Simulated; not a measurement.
# Na2P2H4O4, a composed functional: a self-consistent calculation at fixed positions

Program: an electronic-structure code (development build), plane waves with its own PAW datasets. The cell is a known structure type with other elements put in, then strained and with its atoms displaced. It was generated, and needn't be a real material.

## Input

Lengths are in Å, energies in eV and positions fractional. Keys for the starting density, mixing and convergence are left out.

```yaml
crystal:
  lattice:
    - [3.542036, 3.433237, -0.024864]
    - [3.502143, -3.393246, -0.013121]
    - [3.088045, 0.027713, -6.056355]
  atoms:
    - { symbol: Na, position: [0.646044, 0.36432, 0.757623] }
    - { symbol: Na, position: [0.358347, 0.645186, 0.248059] }
    - { symbol: P, position: [0.161377, 0.820695, 0.755341] }
    - { symbol: P, position: [0.821067, 0.18012, 0.247006] }
    - { symbol: H, position: [0.941484, 0.81757, 0.889215] }
    - { symbol: H, position: [0.184778, 0.052583, 0.617164] }
    - { symbol: H, position: [0.057432, 0.177327, 0.110648] }
    - { symbol: H, position: [0.810505, 0.947258, 0.383646] }
    - { symbol: O, position: [0.399256, 0.836641, 0.839488] }
    - { symbol: O, position: [0.171325, 0.605839, 0.657128] }
    - { symbol: O, position: [0.609142, 0.15847, 0.16068] }
    - { symbol: O, position: [0.836762, 0.408332, 0.338414] }
kpoints:
  mp_grid: { grid: [4, 4, 3], shift: [0.5, 0.5, 0.0] }
magnetization:
  spin_polarized: false
scf:
  occupations: { method: cold, width: 0.0173 }
  lower_state_search: "off"
hamiltonian:
  pseudopotentials: { kind: paw }
  xc:
    exchange: { pbe: { weight: 1.0, kappa: 1.288, mu: 0.149 } }
    correlation: { pbe: { weight: 1.0, beta: 0.0545 } }
basis:
  ecutwfc: 420
```

## Result

- Free energy: -6765.8463 eV per cell, -563.8205 eV per atom (its zero depends on the PAW datasets)
- Energy extrapolated to zero smearing: -6765.8463 eV per cell
- Valence electrons: 56
- k-points at the start of the run: 24
- Spin: not polarised

Electrons near each atom are the smooth valence density's integral over a sphere (radii in Å: Na 1.40, P 1.39, H 0.66, O 0.95). The spheres may overlap, only waves up to 11 Å⁻¹ are summed, and the values aren't ionic charges.

| Atom | Electrons |
|---|---|
| Na 1 | 8.15 |
| Na 2 | 8.16 |
| P 3 | 9.23 |
| P 4 | 9.48 |
| H 5 | 1.02 |
| H 6 | 0.99 |
| H 7 | 0.96 |
| H 8 | 0.99 |
| O 9 | 5.91 |
| O 10 | 6.01 |
| O 11 | 6.05 |
| O 12 | 5.94 |

Long-wave Fourier components of the smooth valence density, as its integral over the cell times exp(-iG·r), in electrons:

| h k l | d, Å | Re | Im |
|---|---|---|---|
| 0 0 1 | 6.040 | 0.63 | -0.10 |
| 1 0 0 | 4.633 | -7.39 | 0.38 |
| 0 1 0 | 4.593 | -7.71 | 0.78 |
| 1 0 1 | 4.492 | 0.55 | 0.49 |
| 0 1 1 | 4.441 | -0.35 | -0.55 |
| 1 1 1 | 3.514 | 0.71 | 0.32 |
| 1 -1 0 | 3.413 | -21.3 | 0.06 |
| 1 0 -1 | 3.187 | -11.1 | 0.42 |
| 0 1 -1 | 3.179 | 10.8 | -0.20 |
| 1 1 0 | 3.129 | 19.2 | -0.47 |
| 1 0 2 | 3.052 | 3.51 | -0.72 |
| 0 1 2 | 3.032 | 4.69 | -0.85 |
| 0 0 2 | 3.020 | -24.1 | 0.37 |
| 1 -1 1 | 2.976 | 11.1 | 0.43 |

This state isn't known to be the ground state.
